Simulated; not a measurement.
# Sb4Ag12S12, r2SCAN: a self-consistent calculation at fixed positions

Program: an electronic-structure code (development build), plane waves with its own PAW datasets. The cell is a slab in vacuum. It was generated, and needn't be a real material.

## Input

Lengths are in Å, energies in eV and positions fractional. Keys for the starting density, mixing and convergence are left out.

```yaml
crystal:
  lattice:
    - [6.968564, 0.0, 0.0]
    - [-1.067201, -6.880384, 0.0]
    - [0.0, 0.0, 29.28851781]
  atoms:
    - { symbol: Sb, position: [0.983251, 0.983752, 0.29021612] }
    - { symbol: Sb, position: [0.731457, 0.670114, 0.51251546] }
    - { symbol: Sb, position: [0.361668, 0.358408, 0.38839074] }
    - { symbol: Sb, position: [0.076871, 0.027756, 0.61530646] }
    - { symbol: Ag, position: [0.339727, 0.840309, 0.34842547] }
    - { symbol: Ag, position: [0.130063, 0.506689, 0.5584851] }
    - { symbol: Ag, position: [0.769333, 0.159389, 0.38838664] }
    - { symbol: Ag, position: [0.501, 0.846553, 0.61143909] }
    - { symbol: Ag, position: [0.042275, 0.194959, 0.47836661] }
    - { symbol: Ag, position: [0.762741, 0.867669, 0.70339613] }
    - { symbol: Ag, position: [0.14534, 0.703152, 0.45420702] }
    - { symbol: Ag, position: [0.890293, 0.410662, 0.67212781] }
    - { symbol: Ag, position: [0.507773, 0.090632, 0.49703917] }
    - { symbol: Ag, position: [0.250829, 0.783685, 0.70978388] }
    - { symbol: Ag, position: [0.821507, 0.634959, 0.37087108] }
    - { symbol: Ag, position: [0.585361, 0.347001, 0.59702754] }
    - { symbol: S, position: [0.540197, 0.15943, 0.323059] }
    - { symbol: S, position: [0.22686, 0.886213, 0.55271173] }
    - { symbol: S, position: [0.154988, 0.066348, 0.40389574] }
    - { symbol: S, position: [0.8347, 0.759118, 0.63392776] }
    - { symbol: S, position: [0.170154, 0.468522, 0.33843483] }
    - { symbol: S, position: [0.90623, 0.184958, 0.56332904] }
    - { symbol: S, position: [0.535834, 0.889331, 0.44898721] }
    - { symbol: S, position: [0.299418, 0.489881, 0.66175311] }
    - { symbol: S, position: [0.707908, 0.72504, 0.30191458] }
    - { symbol: S, position: [0.393074, 0.447834, 0.52574678] }
    - { symbol: S, position: [0.820313, 0.487488, 0.44580529] }
    - { symbol: S, position: [0.566587, 0.194592, 0.67335042] }
kpoints:
  mp_grid: { grid: [3, 3, 1], shift: [0.0, 0.5, 0.0] }
magnetization:
  spin_polarized: false
scf:
  occupations: { method: fermi_dirac, width: 0.038 }
  lower_state_search: "off"
hamiltonian:
  pseudopotentials: { kind: paw }
  xc: r2scan
efield:
  axis: 3
  dipole_correction: true
  amplitude: 0.251
basis:
  ecutwfc: 500
```

## Result

- Free energy: -128107.6630 eV per cell, -4575.2737 eV per atom (its zero depends on the PAW datasets)
- Energy extrapolated to zero smearing: -128107.6259 eV per cell
- Valence electrons: 360
- k-points at the start of the run: 5
- Spin: not polarised

Electrons near each atom are the smooth valence density's integral over a sphere (radii in Å: Sb 1.40, Ag 1.40, S 1.32). The spheres may overlap, only waves up to 11 Å⁻¹ are summed, and the values aren't ionic charges.

| Atom | Electrons |
|---|---|
| Sb 1 | 12.82 |
| Sb 2 | 12.87 |
| Sb 3 | 13.24 |
| Sb 4 | 13.23 |
| Ag 5 | 17.90 |
| Ag 6 | 18.21 |
| Ag 7 | 17.92 |
| Ag 8 | 17.91 |
| Ag 9 | 17.91 |
| Ag 10 | 17.99 |
| Ag 11 | 17.88 |
| Ag 12 | 17.90 |
| Ag 13 | 18.32 |
| Ag 14 | 17.83 |
| Ag 15 | 18.09 |
| Ag 16 | 17.96 |
| S 17 | 5.18 |
| S 18 | 5.36 |
| S 19 | 5.37 |
| S 20 | 5.49 |
| S 21 | 5.41 |
| S 22 | 5.42 |
| S 23 | 5.58 |
| S 24 | 5.07 |
| S 25 | 5.27 |
| S 26 | 5.45 |
| S 27 | 5.38 |
| S 28 | 5.16 |

Long-wave Fourier components of the smooth valence density, as its integral over the cell times exp(-iG·r), in electrons:

| h k l | d, Å | Re | Im |
|---|---|---|---|
| 0 0 1 | 29.288 | -253 | 16.9 |
| 0 0 2 | 14.644 | 43.3 | -7.52 |
| 0 0 3 | 9.763 | 71.8 | -14.2 |
| 0 0 4 | 7.322 | -42.0 | 14.2 |
| 1 0 0 | 6.886 | 12.6 | 5.72 |
| 0 1 0 | 6.880 | 15.5 | 22.8 |
| 1 0 1 | 6.703 | -9.18 | -4.43 |
| 1 0 -1 | 6.703 | -0.23 | 6.89 |
| 0 1 1 | 6.698 | -11.9 | -9.85 |
| 0 1 -1 | 6.698 | 9.15 | 8.13 |
| 1 0 2 | 6.232 | -0.03 | -7.25 |
| 1 0 -2 | 6.232 | -10.4 | -22.1 |
| 0 1 2 | 6.227 | -16.3 | -23.0 |
| 0 1 -2 | 6.227 | -19.3 | -40.3 |

This state isn't known to be the ground state.
